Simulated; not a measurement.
# C15, r2SCAN: a self-consistent calculation at fixed positions

Program: an electronic-structure code (development build), plane waves with its own PAW datasets. The cell is a crystal's, with a point defect. It was generated, and needn't be a real material.

## Input

Lengths are in Å, energies in eV and positions fractional. Keys for the starting density, mixing and convergence are left out.

```yaml
crystal:
  lattice:
    - [0.0, 3.61057938, 3.61057938]
    - [3.61057938, 0.0, 3.61057938]
    - [3.61057938, 3.61057938, 0.0]
  atoms:
    - { symbol: C, position: [0.0, 0.0, 0.5] }
    - { symbol: C, position: [0.0, 0.5, 0.0] }
    - { symbol: C, position: [0.0, 0.5, 0.5] }
    - { symbol: C, position: [0.5, 0.0, 0.0] }
    - { symbol: C, position: [0.5, 0.0, 0.5] }
    - { symbol: C, position: [0.5, 0.5, 0.0] }
    - { symbol: C, position: [0.5, 0.5, 0.5] }
    - { symbol: C, position: [0.125, 0.125, 0.125], spin: 0.5 }
    - { symbol: C, position: [0.125, 0.125, 0.625], spin: 0.5 }
    - { symbol: C, position: [0.125, 0.625, 0.125], spin: 0.5 }
    - { symbol: C, position: [0.125, 0.625, 0.625] }
    - { symbol: C, position: [0.625, 0.125, 0.125], spin: 0.5 }
    - { symbol: C, position: [0.625, 0.125, 0.625] }
    - { symbol: C, position: [0.625, 0.625, 0.125] }
    - { symbol: C, position: [0.625, 0.625, 0.625] }
kpoints:
  mp_grid: { grid: [4, 4, 4], shift: [0.0, 0.0, 0.0] }
magnetization:
  spin_polarized: true
scf:
  occupations: { method: fermi_dirac, width: 0.0152 }
hamiltonian:
  pseudopotentials: { kind: paw }
  xc: r2scan
basis:
  ecutwfc: 500
total_charge: -2
```

## Result

- Free energy: -3740.0375 eV per cell, -249.3358 eV per atom (its zero depends on the PAW datasets)
- Energy extrapolated to zero smearing: -3740.0363 eV per cell
- Valence electrons: 62
- k-points at the start of the run: 8
- Spin: collinear
- Total spin moment of the cell: about 1.9 μB

Electrons near each atom are the smooth valence density's integral over a sphere (radii in Å: C 1.06). The spheres may overlap, only waves up to 11 Å⁻¹ are summed, and the values aren't ionic charges. The spin moments are the program's own, from other spheres that don't overlap.

| Atom | Electrons | Spin moment, μB |
|---|---|---|
| C 1 | 4.68 | -0.01 |
| C 2 | 4.68 | -0.01 |
| C 3 | 4.68 | -0.01 |
| C 4 | 4.68 | -0.01 |
| C 5 | 4.68 | -0.01 |
| C 6 | 4.68 | -0.01 |
| C 7 | 4.68 | -0.01 |
| C 8 | 4.43 | 0.26 |
| C 9 | 4.43 | 0.26 |
| C 10 | 4.43 | 0.26 |
| C 11 | 4.68 | 0.01 |
| C 12 | 4.43 | 0.26 |
| C 13 | 4.68 | 0.01 |
| C 14 | 4.68 | 0.01 |
| C 15 | 4.68 | 0.01 |

Long-wave Fourier components of the smooth valence density, as its integral over the cell times exp(-iG·r), in electrons:

| h k l | d, Å | Re | Im |
|---|---|---|---|
| 0 0 1 | 4.169 | -2.62 | -0.11 |
| 0 1 0 | 4.169 | -2.62 | -0.11 |
| 1 0 0 | 4.169 | -2.62 | -0.11 |
| 1 1 1 | 4.169 | -2.62 | 0.11 |
| 0 1 1 | 3.611 | -2.54 | 0.00 |
| 1 0 1 | 3.611 | -2.54 | 0.00 |
| 1 1 0 | 3.611 | -2.54 | 0.00 |
| 0 1 -1 | 2.553 | -1.75 | 0.00 |
| 1 0 -1 | 2.553 | -1.75 | 0.00 |
| 1 1 2 | 2.553 | -1.75 | 0.00 |
| 1 2 1 | 2.553 | -1.75 | 0.00 |
| 1 -1 0 | 2.553 | -1.75 | 0.00 |
| 2 1 1 | 2.553 | -1.75 | 0.00 |
| 0 1 2 | 2.177 | -1.45 | 0.06 |

This state isn't known to be the ground state.
